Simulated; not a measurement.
# Sn2Co4, a composed functional: a self-consistent calculation at fixed positions

Program: an electronic-structure code (development build), plane waves with its own PAW datasets. The cell is strained, with displaced atoms. It was generated, and needn't be a real material.

## Input

Lengths are in Å, energies in eV and positions fractional. Keys for the starting density, mixing and convergence are left out.

```yaml
crystal:
  lattice:
    - [4.124054, -0.002148, 0.011586]
    - [-2.063887, 3.588701, -0.00317]
    - [0.014605, 0.003818, 5.207976]
  atoms:
    - { symbol: Sn, position: [0.396039, 0.692842, 0.255212] }
    - { symbol: Sn, position: [0.688172, 0.359092, 0.752106] }
    - { symbol: Co, position: [0.338078, 0.647982, 0.820031], spin: 3.0 }
    - { symbol: Co, position: [0.616202, 0.270634, 0.228132], spin: 3.0 }
    - { symbol: Co, position: [0.930431, 0.949005, 0.965597], spin: 3.0 }
    - { symbol: Co, position: [0.96671, 0.89742, 0.520909], spin: 3.0 }
kpoints:
  mp_grid: { grid: [5, 5, 4], shift: [0, 0, 0] }
magnetization:
  spin_polarized: true
scf:
  occupations: { method: fermi_dirac }
hamiltonian:
  pseudopotentials: { kind: paw }
  xc:
    exchange: hjs_pbesol
    correlation: pbesol
    exx: { coeff: 0.184, omega: 0.273 }
basis:
  ecutwfc: 420
```

## Result

- Free energy: -32325.1616 eV per cell, -5387.5269 eV per atom (its zero depends on the PAW datasets)
- Energy extrapolated to zero smearing: -32325.1328 eV per cell
- Valence electrons: 96
- k-points at the start of the run: 51
- Spin: collinear
- Total spin moment of the cell: about 4.6 μB

Electrons near each atom are the smooth valence density's integral over a sphere (radii in Å: Sn 1.40, Co 1.39). The spheres may overlap, only waves up to 11 Å⁻¹ are summed, and the values aren't ionic charges. The spin moments are the program's own, from other spheres that don't overlap.

| Atom | Electrons | Spin moment, μB |
|---|---|---|
| Sn 1 | 13.04 | -0.03 |
| Sn 2 | 12.91 | -0.04 |
| Co 3 | 17.46 | 1.22 |
| Co 4 | 17.37 | 0.98 |
| Co 5 | 17.12 | 1.61 |
| Co 6 | 17.00 | 1.32 |

Long-wave Fourier components of the smooth valence density, as its integral over the cell times exp(-iG·r), in electrons:

| h k l | d, Å | Re | Im |
|---|---|---|---|
| 0 0 1 | 5.208 | 8.11 | 3.95 |
| 0 1 0 | 3.588 | 4.75 | 11.5 |
| 1 -1 0 | 3.577 | 6.03 | -2.05 |
| 1 0 0 | 3.574 | -2.65 | 9.13 |
| 0 1 1 | 2.957 | -11.3 | -5.02 |
| 1 0 1 | 2.954 | -0.92 | 10.2 |
| 1 -1 1 | 2.954 | -7.76 | 15.5 |
| 0 1 -1 | 2.952 | 7.85 | 2.24 |
| 1 -1 -1 | 2.943 | 3.68 | 4.39 |
| 1 0 -1 | 2.939 | -9.16 | -11.3 |
| 0 0 2 | 2.604 | -11.2 | 8.37 |
| 1 0 2 | 2.110 | 42.0 | 1.95 |
| 1 -1 2 | 2.109 | 18.6 | -1.03 |
| 0 1 2 | 2.109 | 18.0 | 9.69 |

This state isn't known to be the ground state.
